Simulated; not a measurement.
# Cd2Au2S2, PBE: a self-consistent calculation at fixed positions

Program: an electronic-structure code (development build), plane waves with its own PAW datasets. The cell is a known structure type with other elements put in, at an estimated volume. It was generated, and needn't be a real material.

## Input

Lengths are in Å, energies in eV and positions fractional. Keys for the starting density, mixing and convergence are left out.

```yaml
crystal:
  lattice:
    - [2.941608, 3.663011, 0.0]
    - [2.941608, -3.663011, 0.0]
    - [0.0, 0.0, -6.084798]
  atoms:
    - { symbol: Cd, position: [0.373, 0.627, 0.75] }
    - { symbol: Cd, position: [0.627, 0.373, 0.25] }
    - { symbol: Au, position: [0.0, 0.0, 0.0] }
    - { symbol: Au, position: [0.0, 0.0, 0.5] }
    - { symbol: S, position: [0.792, 0.208, 0.75] }
    - { symbol: S, position: [0.208, 0.792, 0.25] }
kpoints:
  mp_grid: { grid: [4, 4, 3], shift: [0.0, 0.0, 0.5] }
magnetization:
  spin_polarized: false
scf:
  occupations: { method: fermi_dirac, width: 0.0337 }
  lower_state_search: "off"
hamiltonian:
  pseudopotentials: { kind: paw }
  xc: pbe
basis:
  ecutwfc: 420
```

## Result

- Free energy: -44610.3766 eV per cell, -7435.0628 eV per atom (its zero depends on the PAW datasets)
- Energy extrapolated to zero smearing: -44610.3683 eV per cell
- Valence electrons: 90
- k-points at the start of the run: 14
- Spin: not polarised

Electrons near each atom are the smooth valence density's integral over a sphere (radii in Å: Cd 1.40, Au 1.40, S 1.32). The spheres may overlap, only waves up to 11 Å⁻¹ are summed, and the values aren't ionic charges.

| Atom | Electrons |
|---|---|
| Cd 1 | 18.54 |
| Cd 2 | 18.54 |
| Au 3 | 18.25 |
| Au 4 | 18.25 |
| S 5 | 5.78 |
| S 6 | 5.78 |

Long-wave Fourier components of the smooth valence density, as its integral over the cell times exp(-iG·r), in electrons:

| h k l | d, Å | Re | Im |
|---|---|---|---|
| 0 1 0 | 4.587 | 9.56 | 0.00 |
| 1 0 0 | 4.587 | 9.56 | 0.00 |
| 1 -1 0 | 3.663 | 20.4 | 0.00 |
| 0 1 1 | 3.663 | -14.9 | 0.00 |
| 0 1 -1 | 3.663 | 14.9 | 0.00 |
| 1 0 1 | 3.663 | 14.9 | 0.00 |
| 1 0 -1 | 3.663 | -14.9 | 0.00 |
| 1 -1 1 | 3.138 | -30.3 | 0.00 |
| 1 -1 -1 | 3.138 | 30.3 | 0.00 |
| 0 0 2 | 3.042 | -8.91 | 0.00 |
| 1 1 0 | 2.942 | 54.3 | 0.00 |
| 0 1 2 | 2.535 | 35.3 | 0.00 |
| 0 1 -2 | 2.535 | 35.3 | 0.00 |
| 1 0 2 | 2.535 | 35.3 | 0.00 |

This state isn't known to be the ground state.
